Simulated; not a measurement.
# Na, a composed functional: a self-consistent calculation at fixed positions

Program: an electronic-structure code (development build), plane waves with its own PAW datasets. The cell is a known structure type with other elements put in, then strained and with its atoms displaced. It was generated, and needn't be a real material.

## Input

Lengths are in Å, energies in eV and positions fractional. Keys for the starting density, mixing and convergence are left out.

```yaml
crystal:
  lattice:
    - [-2.160278, 2.126346, 2.109957]
    - [2.219788, -2.102691, 2.145812]
    - [2.120623, 2.063036, -2.086302]
  atoms:
    - { symbol: Na, position: [0.93135, 0.946791, 0.903072] }
kpoints:
  mp_grid: { grid: [4, 4, 4], shift: [0, 0, 0] }
magnetization:
  spin_polarized: false
scf:
  occupations: { method: fermi_dirac, width: 0.0179 }
hamiltonian:
  pseudopotentials: { kind: paw }
  xc:
    exchange: pbe
    correlation: pbe
    exx: { coeff: 0.222, omega: 0.113 }
basis:
  ecutwfc: 420
```

## Result

The hybrid ran on the mesh above. Its free energy and density were then corrected to a 6×6×6 mesh, by adding the change that a PBE run showed between the two meshes.

- Free energy: -1486.5272 eV per cell, -1486.5272 eV per atom (its zero depends on the PAW datasets)
- Valence electrons: 9
- k-points at the start of the run: 36
- Spin: not polarised

Electrons near each atom are the smooth valence density's integral over a sphere (radii in Å: Na 1.40). The spheres may overlap, only waves up to 11 Å⁻¹ are summed, and the values aren't ionic charges.

| Atom | Electrons |
|---|---|
| Na 1 | 8.20 |

Long-wave Fourier components of the smooth valence density, as its integral over the cell times exp(-iG·r), in electrons:

| h k l | d, Å | Re | Im |
|---|---|---|---|
| 0 1 0 | 3.081 | 6.32 | 2.19 |
| 1 -1 0 | 3.042 | 6.63 | 0.65 |
| 1 0 0 | 3.002 | 6.02 | 2.77 |
| 1 0 -1 | 2.996 | 6.52 | -1.17 |
| 0 0 1 | 2.986 | 5.43 | 3.79 |
| 0 1 -1 | 2.968 | 6.35 | -1.79 |
| 1 -1 -1 | 2.169 | 4.94 | -2.78 |
| 1 1 -1 | 2.127 | 5.52 | 0.87 |
| 1 -1 1 | 2.094 | 4.21 | 3.59 |
| 1 -2 0 | 1.779 | 4.71 | -1.14 |
| 0 1 1 | 1.764 | 2.82 | 3.89 |
| 1 1 0 | 1.755 | 3.45 | 3.32 |
| 2 -1 -1 | 1.753 | 4.76 | -0.39 |
| 0 2 -1 | 1.752 | 4.77 | 0.28 |

This state isn't known to be the ground state.
